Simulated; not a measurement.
# NiTl3Au, a composed functional: a self-consistent calculation at fixed positions

Program: an electronic-structure code (development build), plane waves with its own PAW datasets. The cell is a known structure type with other elements put in, then strained and with its atoms displaced. It was generated, and needn't be a real material.

## Input

Lengths are in Å, energies in eV and positions fractional. Keys for the starting density, mixing and convergence are left out.

```yaml
crystal:
  lattice:
    - [4.932602, 0.02558, -0.013736]
    - [0.02558, 5.013747, -0.007634]
    - [-0.013736, -0.007634, 4.930027]
  atoms:
    - { symbol: Ni, position: [0.008355, 0.973763, 0.042501] }
    - { symbol: Tl, position: [0.958079, 0.555258, 0.543511] }
    - { symbol: Tl, position: [0.514268, 0.00434, 0.53637] }
    - { symbol: Tl, position: [0.504764, 0.508859, 0.981204] }
    - { symbol: Au, position: [0.522172, 0.515641, 0.487437] }
kpoints:
  mp_grid: { grid: [4, 4, 4], shift: [0.0, 0.5, 0.5] }
magnetization:
  spin_polarized: false
scf:
  occupations: { method: gaussian, width: 0.0349 }
  lower_state_search: "off"
hamiltonian:
  pseudopotentials: { kind: paw }
  xc: { exchange: r2scan, correlation: pbesol }
basis:
  ecutwfc: 500
```

## Result

- Free energy: -53438.9050 eV per cell, -10687.7810 eV per atom (its zero depends on the PAW datasets)
- Energy extrapolated to zero smearing: -53438.9038 eV per cell
- Valence electrons: 76
- k-points at the start of the run: 32
- Spin: not polarised

Electrons near each atom are the smooth valence density's integral over a sphere (radii in Å: Ni 1.38, Tl 1.40, Au 1.40). The spheres may overlap, only waves up to 11 Å⁻¹ are summed, and the values aren't ionic charges.

| Atom | Electrons |
|---|---|
| Ni 1 | 17.06 |
| Tl 2 | 11.73 |
| Tl 3 | 11.45 |
| Tl 4 | 11.52 |
| Au 5 | 18.76 |

Long-wave Fourier components of the smooth valence density, as its integral over the cell times exp(-iG·r), in electrons:

| h k l | d, Å | Re | Im |
|---|---|---|---|
| 0 1 0 | 5.013 | -9.21 | 7.94 |
| 1 0 0 | 4.932 | -9.73 | 5.11 |
| 0 0 1 | 4.930 | -9.51 | 0.64 |
| 1 1 0 | 3.534 | 19.5 | -0.52 |
| 0 1 -1 | 3.521 | 18.6 | 2.99 |
| 0 1 1 | 3.510 | 18.5 | -4.83 |
| 1 -1 0 | 3.498 | 20.9 | -7.62 |
| 1 0 -1 | 3.497 | 20.3 | -1.58 |
| 1 0 1 | 3.477 | 18.6 | -8.46 |
| 1 1 -1 | 2.881 | 21.2 | 9.17 |
| 1 1 1 | 2.864 | 21.0 | -4.49 |
| 1 -1 -1 | 2.855 | 19.3 | 7.51 |
| 1 -1 1 | 2.850 | 19.5 | -5.39 |
| 0 2 0 | 2.507 | 36.6 | -2.33 |

This state isn't known to be the ground state.
